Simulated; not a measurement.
# IPCa2, PBEsol with spin-orbit coupling: a self-consistent calculation at fixed positions

Program: an electronic-structure code (development build), plane waves with its own PAW datasets. The cell is a known structure type with other elements put in, at an estimated volume. It was generated, and needn't be a real material.

## Input

Lengths are in Å, energies in eV and positions fractional. Keys for the starting density, mixing and convergence are left out.

```yaml
crystal:
  lattice:
    - [2.151673, 3.726805, 0.0]
    - [-2.151673, 3.726805, 0.0]
    - [0.0, -2.484537, 7.46301]
  atoms:
    - { symbol: I, position: [0.0, 0.0, 0.0] }
    - { symbol: P, position: [0.5, 0.5, 0.5] }
    - { symbol: Ca, position: [0.23266, 0.23266, 0.69798] }
    - { symbol: Ca, position: [0.76734, 0.76734, 0.30202] }
kpoints:
  mp_grid: { grid: [5, 5, 3], shift: [0.0, 0.0, 0.0] }
magnetization:
  noncollinear: true
  spin_orbit: true
scf:
  occupations: { method: fermi_dirac }
hamiltonian:
  pseudopotentials: { kind: paw_fr }
  xc: pbesol
basis:
  ecutwfc: 420
```

## Result

- Free energy: -11768.5085 eV per cell, -2942.1271 eV per atom (its zero depends on the PAW datasets)
- Energy extrapolated to zero smearing: -11768.5084 eV per cell
- Valence electrons: 42
- k-points at the start of the run: 24
- Spin: spinor wavefunctions, with every site's spin moment under 0.01 μB

Electrons near each atom are the smooth valence density's integral over a sphere (radii in Å: I 1.40, P 1.39, Ca 1.40). The spheres may overlap, only waves up to 11 Å⁻¹ are summed, and the values aren't ionic charges.

| Atom | Electrons |
|---|---|
| I 1 | 15.14 |
| P 2 | 4.48 |
| Ca 3 | 8.43 |
| Ca 4 | 8.43 |

Long-wave Fourier components of the smooth valence density, as its integral over the cell times exp(-iG·r), in electrons:

| h k l | d, Å | Re | Im |
|---|---|---|---|
| 0 0 1 | 7.463 | 5.25 | 0.00 |
| 0 0 2 | 3.732 | 4.34 | 0.00 |
| 0 1 0 | 3.676 | 10.5 | 0.00 |
| 1 1 -1 | 3.676 | 10.5 | 0.00 |
| 1 0 0 | 3.676 | 10.5 | 0.00 |
| 0 1 -1 | 3.536 | 1.72 | 0.00 |
| 1 1 0 | 3.536 | 1.72 | 0.00 |
| 1 0 -1 | 3.536 | 1.72 | 0.00 |
| 0 1 1 | 3.102 | 22.8 | 0.00 |
| 1 1 -2 | 3.102 | 22.8 | 0.00 |
| 1 0 1 | 3.102 | 22.8 | 0.00 |
| 0 1 -2 | 2.865 | 13.7 | 0.00 |
| 1 1 1 | 2.865 | 13.7 | 0.00 |
| 1 0 -2 | 2.865 | 13.7 | 0.00 |

This state isn't known to be the ground state.
